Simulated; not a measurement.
# Bi2Li2, a composed functional: a self-consistent calculation at fixed positions

Program: an electronic-structure code (development build), plane waves with its own PAW datasets. The cell is a known structure type with other elements put in, then strained and with its atoms displaced. It was generated, and needn't be a real material.

## Input

Lengths are in Å, energies in eV and positions fractional. Keys for the starting density, mixing and convergence are left out.

```yaml
crystal:
  lattice:
    - [0.094946, 3.660784, 3.684358]
    - [3.557479, 0.058526, 3.720778]
    - [3.742708, 3.882433, -0.126703]
  atoms:
    - { symbol: Bi, position: [0.512316, 0.549284, 0.544026] }
    - { symbol: Bi, position: [0.77252, 0.590707, 0.882161] }
    - { symbol: Li, position: [0.011615, 0.962021, 0.955955] }
    - { symbol: Li, position: [0.295488, 0.271018, 0.169091] }
kpoints:
  mp_grid: { grid: [4, 4, 4], shift: [0.0, 0.5, 0.5] }
magnetization:
  spin_polarized: false
scf:
  occupations: { method: fermi_dirac }
  lower_state_search: "off"
hamiltonian:
  pseudopotentials: { kind: paw }
  xc: { exchange: r2scan, correlation: pbe }
basis:
  ecutwfc: 500
```

## Result

- Free energy: -25229.1651 eV per cell, -6307.2913 eV per atom (its zero depends on the PAW datasets)
- Energy extrapolated to zero smearing: -25229.1490 eV per cell
- Valence electrons: 36
- k-points at the start of the run: 32
- Spin: not polarised

Electrons near each atom are the smooth valence density's integral over a sphere (radii in Å: Bi 1.40, Li 1.40). The spheres may overlap, only waves up to 11 Å⁻¹ are summed, and the values aren't ionic charges.

| Atom | Electrons |
|---|---|
| Bi 1 | 12.89 |
| Bi 2 | 12.93 |
| Li 3 | 2.58 |
| Li 4 | 2.51 |

Long-wave Fourier components of the smooth valence density, as its integral over the cell times exp(-iG·r), in electrons:

| h k l | d, Å | Re | Im |
|---|---|---|---|
| 0 0 1 | 4.479 | 0.77 | 9.14 |
| 1 1 1 | 4.285 | -6.38 | -1.03 |
| 0 1 0 | 4.185 | -16.9 | 7.18 |
| 1 0 0 | 4.136 | -7.44 | 8.99 |
| 1 1 0 | 3.763 | 2.84 | -9.94 |
| 1 0 1 | 3.732 | 3.66 | 4.63 |
| 0 1 1 | 3.594 | -1.61 | -6.56 |
| 0 1 -1 | 2.707 | 8.16 | 5.36 |
| 1 1 2 | 2.692 | 11.7 | -8.61 |
| 1 0 -1 | 2.628 | 14.5 | 3.83 |
| 2 1 1 | 2.595 | 14.7 | -4.95 |
| 1 2 1 | 2.571 | 9.90 | 1.12 |
| 1 -1 0 | 2.496 | 11.8 | -4.95 |
| 1 0 2 | 2.326 | -9.71 | 6.59 |

This state isn't known to be the ground state.
